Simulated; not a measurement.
# PuS, r2SCAN +U with spin-orbit coupling: a self-consistent calculation at fixed positions

Program: an electronic-structure code (development build), plane waves with its own PAW datasets. The cell is a known structure type with other elements put in, at an estimated volume. It was generated, and needn't be a real material.

## Input

Lengths are in Å, energies in eV and positions fractional. Keys for the starting density, mixing and convergence are left out.

```yaml
crystal:
  lattice:
    - [0.0, 2.830515, 2.830515]
    - [2.830515, 0.0, 2.830515]
    - [2.830515, 2.830515, 0.0]
  atoms:
    - { symbol: Pu, position: [0.0, 0.0, 0.0], spin: 5, spin_axis: [-0.68726, 0.5283, 0.49857] }
    - { symbol: S, position: [0.5, 0.5, 0.5] }
kpoints:
  mp_grid: { grid: [6, 6, 6], shift: [0.0, 0.0, 0.0] }
magnetization:
  noncollinear: true
  spin_orbit: true
scf:
  occupations: { method: fermi_dirac }
hamiltonian:
  pseudopotentials: { kind: paw_fr }
  xc: r2scan
  hubbard:
    projectors: all-electron-ortho-atomic
    sites: [{ species: Pu, l: f, u_eff: 2.64 }]
basis:
  ecutwfc: 500
```

## Result

- Free energy: -15959.9057 eV per cell, -7979.9528 eV per atom (its zero depends on the PAW datasets)
- Energy extrapolated to zero smearing: -15959.8854 eV per cell
- Valence electrons: 22
- k-points at the start of the run: 112
- Spin: spinor wavefunctions
- Total spin moment of the cell: about (-3.5, 2.7, 2.6) μB

Electrons near each atom are the smooth valence density's integral over a sphere (radii in Å: Pu 1.40, S 1.32). The spheres may overlap, only waves up to 11 Å⁻¹ are summed, and the values aren't ionic charges. The spin moments are the program's own, under a smooth weight round each atom that overlaps its neighbours', so an atom can show some of a neighbour's spin and they needn't add up to the total.

| Atom | Electrons | Spin moment (x, y, z), μB |
|---|---|---|
| Pu 1 | 13.25 | -2.93, 2.25, 2.12 |
| S 2 | 5.56 | -0.01, 0.01, 0.01 |

Eigenvalues of the Hubbard occupation matrices (spin and orbital together):

- Pu 1 5f: 0.01 0.01 0.01 0.01 0.02 0.02 0.03 0.04 0.23 0.97 0.97 0.99 0.99 0.99

Long-wave Fourier components of the smooth valence density, as the integral over the cell of the density times exp(-iG·r), in electrons:

| h k l | d, Å | Re | Im |
|---|---|---|---|
| 0 0 1 | 3.268 | 5.23 | 0.00 |
| 0 1 0 | 3.268 | 5.23 | 0.00 |
| 1 0 0 | 3.268 | 5.19 | 0.00 |
| 1 1 1 | 3.268 | 5.21 | 0.00 |
| 0 1 1 | 2.830 | 9.31 | 0.00 |
| 1 0 1 | 2.830 | 9.30 | 0.00 |
| 1 1 0 | 2.830 | 9.30 | 0.00 |
| 0 1 -1 | 2.002 | 4.36 | 0.00 |
| 1 0 -1 | 2.002 | 4.32 | 0.00 |
| 1 1 2 | 2.002 | 4.38 | 0.00 |
| 1 2 1 | 2.002 | 4.37 | 0.00 |
| 1 -1 0 | 2.002 | 4.31 | 0.00 |
| 2 1 1 | 2.002 | 4.31 | 0.00 |
| 0 1 2 | 1.707 | 2.00 | 0.00 |

A later search on this cell and these settings reached a state 1.1 meV per atom lower, so the state above isn't the ground state. An open f shell has many self-consistent states, and a run often ends in a higher one.
